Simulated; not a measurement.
# As4Mo2, r2SCAN +U: a self-consistent calculation at fixed positions

Program: an electronic-structure code (development build), plane waves with its own PAW datasets. The cell is a crystal's, with a point defect. It was generated, and needn't be a real material.

## Input

Lengths are in Å, energies in eV and positions fractional. Keys for the starting density, mixing and convergence are left out.

```yaml
crystal:
  lattice:
    - [0.03156, 3.464877, 0.051751]
    - [4.458097, -1.689082, -0.125879]
    - [-0.576523, 1.619762, -6.78635]
  atoms:
    - { symbol: As, position: [0.830219, 0.410555, 0.704339] }
    - { symbol: Mo, position: [0.178771, 0.615614, 0.287511] }
    - { symbol: As, position: [0.194565, 0.246499, 0.956872] }
    - { symbol: As, position: [0.875417, 0.734884, 0.02012] }
    - { symbol: Mo, position: [0.546, 0.773192, 0.603956] }
    - { symbol: As, position: [0.427546, 0.197077, 0.389516] }
kpoints:
  mp_grid: { grid: [6, 4, 3], shift: [0.0, 0.0, 0.0] }
magnetization:
  spin_polarized: false
scf:
  occupations: { method: fermi_dirac }
  lower_state_search: "off"
hamiltonian:
  pseudopotentials: { kind: paw }
  xc: r2scan
  hubbard: { projectors: atomic, sites: [{ species: Mo, l: d, u_eff: 2.85 }] }
basis:
  ecutwfc: 500
```

## Result

- Free energy: -29384.6033 eV per cell, -4897.4339 eV per atom (its zero depends on the PAW datasets)
- Energy extrapolated to zero smearing: -29384.5451 eV per cell
- Valence electrons: 88
- k-points at the start of the run: 38
- Spin: not polarised

Electrons near each atom are the smooth valence density's integral over a sphere (radii in Å: As 1.40, Mo 1.40). The spheres may overlap, only waves up to 11 Å⁻¹ are summed, and the values aren't ionic charges.

| Atom | Electrons |
|---|---|
| As 1 | 14.44 |
| Mo 2 | 12.76 |
| As 3 | 14.21 |
| As 4 | 14.34 |
| Mo 5 | 12.67 |
| As 6 | 14.11 |

Eigenvalues of the Hubbard occupation matrices (for one spin):

- Mo 2 4d: 0.57 0.65 0.69 0.76 0.76
- Mo 5 4d: 0.49 0.56 0.69 0.77 0.81

Long-wave Fourier components of the smooth valence density, as the integral over the cell of the density times exp(-iG·r), in electrons:

| h k l | d, Å | Re | Im |
|---|---|---|---|
| 0 0 1 | 6.821 | -0.31 | 1.74 |
| 0 1 0 | 4.465 | -13.6 | -0.77 |
| 0 1 -1 | 3.850 | -4.27 | 5.14 |
| 0 1 1 | 3.631 | 3.44 | -2.38 |
| 0 0 2 | 3.411 | 7.16 | 3.12 |
| 1 0 0 | 3.197 | 2.37 | -3.03 |
| 1 -1 0 | 3.130 | 2.31 | -8.73 |
| 1 0 1 | 3.122 | 5.22 | 1.36 |
| 1 -1 1 | 3.122 | 12.9 | -2.20 |
| 0 1 -2 | 2.798 | -6.43 | -2.98 |
| 1 0 -1 | 2.710 | 33.9 | -4.04 |
| 0 1 2 | 2.631 | 28.3 | 5.80 |
| 1 -1 -1 | 2.630 | 20.9 | -1.62 |
| 1 -1 2 | 2.616 | 33.8 | 2.01 |

This state isn't known to be the ground state.
